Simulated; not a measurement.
# Nb3Hf3Ge3, a composed functional: a self-consistent calculation at fixed positions

Program: an electronic-structure code (development build), plane waves with its own PAW datasets. The cell is a known structure type with other elements put in, then strained and with its atoms displaced. It was generated, and needn't be a real material.

## Input

Lengths are in Å, energies in eV and positions fractional. Keys for the starting density, mixing and convergence are left out.

```yaml
crystal:
  lattice:
    - [6.995298, 0.006629, 0.026278]
    - [-3.491909, 6.056095, -0.059727]
    - [0.014589, -0.029867, 3.869543]
  atoms:
    - { symbol: Nb, position: [0.573386, 0.008851, 0.541641] }
    - { symbol: Nb, position: [0.404638, 0.407398, 0.471783] }
    - { symbol: Nb, position: [0.968549, 0.566081, 0.529776] }
    - { symbol: Hf, position: [0.249565, 0.037303, 0.94562] }
    - { symbol: Hf, position: [0.734107, 0.719456, 0.028484] }
    - { symbol: Hf, position: [0.992322, 0.236111, 0.002828] }
    - { symbol: Ge, position: [0.350271, 0.677437, 0.962024] }
    - { symbol: Ge, position: [0.673275, 0.374523, 0.023131] }
    - { symbol: Ge, position: [0.009195, 0.986995, 0.505442] }
kpoints:
  mp_grid: { grid: [2, 2, 3], shift: [0, 0, 0] }
magnetization:
  spin_polarized: false
scf:
  occupations: { method: fermi_dirac }
hamiltonian:
  pseudopotentials: { kind: paw }
  xc: { exchange: pbe, correlation: pbe, exx: { coeff: 0.366 } }
basis:
  ecutwfc: 420
```

## Result

The hybrid ran on the mesh above. Its free energy and density were then corrected to a 3×3×5 mesh, by adding the change that a PBE run showed between the two meshes.

- Free energy: -73709.5329 eV per cell, -8189.9481 eV per atom (its zero depends on the PAW datasets)
- Valence electrons: 159
- k-points at the start of the run: 8
- Spin: not polarised

Electrons near each atom are the smooth valence density's integral over a sphere (radii in Å: Nb 1.40, Hf 1.40, Ge 1.40). The spheres may overlap, only waves up to 11 Å⁻¹ are summed, and the values aren't ionic charges.

| Atom | Electrons |
|---|---|
| Nb 1 | 11.11 |
| Nb 2 | 11.28 |
| Nb 3 | 11.22 |
| Hf 4 | 24.33 |
| Hf 5 | 24.39 |
| Hf 6 | 24.09 |
| Ge 7 | 13.22 |
| Ge 8 | 13.72 |
| Ge 9 | 13.74 |

Long-wave Fourier components of the smooth valence density, as its integral over the cell times exp(-iG·r), in electrons:

| h k l | d, Å | Re | Im |
|---|---|---|---|
| 1 0 0 | 6.063 | 12.2 | 2.14 |
| 0 1 0 | 6.059 | 10.1 | -4.51 |
| 1 -1 0 | 6.053 | 24.3 | -5.93 |
| 0 0 1 | 3.869 | 44.1 | 6.56 |
| 1 1 0 | 3.501 | -0.71 | -34.9 |
| 2 -1 0 | 3.498 | 5.50 | 15.6 |
| 1 -2 0 | 3.495 | 4.57 | -16.5 |
| 0 1 -1 | 3.284 | -0.90 | -10.9 |
| 1 -1 1 | 3.281 | 12.9 | -4.81 |
| 1 0 -1 | 3.263 | -9.71 | 2.25 |
| 1 0 1 | 3.260 | 11.9 | 3.03 |
| 1 -1 -1 | 3.239 | 7.61 | 7.98 |
| 0 1 1 | 3.238 | -1.14 | 6.56 |
| 2 0 0 | 3.032 | -3.28 | 1.82 |

This state isn't known to be the ground state.
